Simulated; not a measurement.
# BeI2Cl, PBEsol: a self-consistent calculation at fixed positions

Program: an electronic-structure code (development build), plane waves with its own PAW datasets. The system is an isolated atom, molecule or cluster in a periodic box.

## Input

Lengths are in Å, energies in eV and positions fractional. Keys for the starting density, mixing and convergence are left out.

```yaml
crystal:
  lattice:
    - [15.121561, 0.0, 0.0]
    - [0.0, 15.104887, 0.0]
    - [0.0, 0.0, 14.132331]
  atoms:
    - { symbol: Be, position: [0.481794489, 0.498657245, 0.496998606] }
    - { symbol: I, position: [0.391504277, 0.608063561, 0.503642438] }
    - { symbol: I, position: [0.608495723, 0.507913173, 0.581091352] }
    - { symbol: Cl, position: [0.461502104, 0.391936439, 0.418908648] }
kpoints:
  mp_grid: { grid: [1, 1, 1], shift: [0.0, 0.0, 0.0] }
magnetization:
  spin_polarized: false
scf:
  occupations: { method: fermi_dirac, width: 0.0862 }
  lower_state_search: "off"
hamiltonian:
  pseudopotentials: { kind: paw }
  xc: pbesol
basis:
  ecutwfc: 420
```

## Result

- Free energy: -16016.6989 eV per cell, -4004.1747 eV per atom (its zero depends on the PAW datasets)
- Energy extrapolated to zero smearing: -16016.6151 eV per cell
- Valence electrons: 43
- k-points at the start of the run: 1
- Spin: not polarised

Electrons near each atom are the smooth valence density's integral over a sphere (radii in Å: Be 1.31, I 1.40, Cl 1.28). The spheres may overlap, only waves up to 11 Å⁻¹ are summed, and the values aren't ionic charges.

| Atom | Electrons |
|---|---|
| Be 1 | 2.35 |
| I 2 | 15.11 |
| I 3 | 15.06 |
| Cl 4 | 6.16 |

Long-wave Fourier components of the smooth valence density, as its integral over the cell times exp(-iG·r), in electrons:

| h k l | d, Å | Re | Im |
|---|---|---|---|
| 1 0 0 | 15.122 | -34.3 | -1.87 |
| 0 1 0 | 15.105 | -36.6 | 6.82 |
| 0 0 1 | 14.132 | -38.7 | 5.00 |
| 1 1 0 | 10.687 | 34.0 | -5.15 |
| 1 -1 0 | 10.687 | 24.3 | 3.59 |
| 1 0 1 | 10.325 | 25.3 | -0.29 |
| 1 0 -1 | 10.325 | 36.3 | 6.05 |
| 0 1 1 | 10.320 | 30.1 | -12.6 |
| 0 1 -1 | 10.320 | 35.5 | -1.56 |
| 1 1 1 | 8.524 | -23.3 | 8.50 |
| 1 1 -1 | 8.524 | -38.6 | 0.28 |
| 1 -1 1 | 8.524 | -18.3 | -1.68 |
| 1 -1 -1 | 8.524 | -24.0 | -8.37 |
| 2 0 0 | 7.561 | 13.5 | 3.31 |

This state isn't known to be the ground state.
